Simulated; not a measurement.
# Er2GeTi2, PBE: a self-consistent calculation at fixed positions

Program: an electronic-structure code (development build), plane waves with its own PAW datasets. The cell is a crystal's, with a point defect. It was generated, and needn't be a real material.

## Input

Lengths are in Å, energies in eV and positions fractional. Keys for the starting density, mixing and convergence are left out.

```yaml
crystal:
  lattice:
    - [4.02757, 0.035648, -0.007966]
    - [0.035648, 3.954937, -0.044832]
    - [-0.014977, -0.084286, 7.44298]
  atoms:
    - { symbol: Er, position: [0.312708, 0.19361, 0.654005] }
    - { symbol: Er, position: [0.744092, 0.776314, 0.366203] }
    - { symbol: Ge, position: [0.163924, 0.272943, 0.261868] }
    - { symbol: Ti, position: [0.75839, 0.290841, 0.997134] }
    - { symbol: Ti, position: [0.275235, 0.718271, 0.975687] }
kpoints:
  mp_grid: { grid: [5, 5, 3], shift: [0.5, 0.5, 0.0] }
magnetization:
  spin_polarized: false
scf:
  occupations: { method: fermi_dirac }
  lower_state_search: "off"
hamiltonian:
  pseudopotentials: { kind: paw }
  xc: pbe
basis:
  ecutwfc: 420
```

## Result

- Free energy: -33466.3118 eV per cell, -6693.2624 eV per atom (its zero depends on the PAW datasets)
- Energy extrapolated to zero smearing: -33465.7240 eV per cell
- Valence electrons: 82
- k-points at the start of the run: 38
- Spin: not polarised

Electrons near each atom are the smooth valence density's integral over a sphere (radii in Å: Er 1.40, Ge 1.40, Ti 1.40). The spheres may overlap, only waves up to 11 Å⁻¹ are summed, and the values aren't ionic charges.

| Atom | Electrons |
|---|---|
| Er 1 | 20.03 |
| Er 2 | 20.12 |
| Ge 3 | 13.14 |
| Ti 4 | 10.88 |
| Ti 5 | 10.82 |

Long-wave Fourier components of the smooth valence density, as its integral over the cell times exp(-iG·r), in electrons:

| h k l | d, Å | Re | Im |
|---|---|---|---|
| 0 0 1 | 7.441 | -4.19 | -9.62 |
| 1 0 0 | 4.027 | -2.27 | -8.20 |
| 0 1 0 | 3.954 | 2.99 | -10.1 |
| 0 0 2 | 3.721 | -1.93 | 5.55 |
| 1 0 -1 | 3.547 | -13.5 | 8.94 |
| 1 0 1 | 3.536 | 18.7 | -11.7 |
| 0 1 -1 | 3.525 | -21.0 | -4.99 |
| 0 1 1 | 3.459 | 4.02 | 2.60 |
| 1 1 0 | 2.847 | -23.2 | -3.13 |
| 1 -1 0 | 2.796 | 18.0 | 0.25 |
| 0 1 -2 | 2.741 | 22.1 | 14.6 |
| 1 0 -2 | 2.738 | 18.9 | 6.25 |
| 1 0 2 | 2.728 | -25.7 | 15.7 |
| 0 1 2 | 2.679 | -28.8 | 8.80 |

This state isn't known to be the ground state.
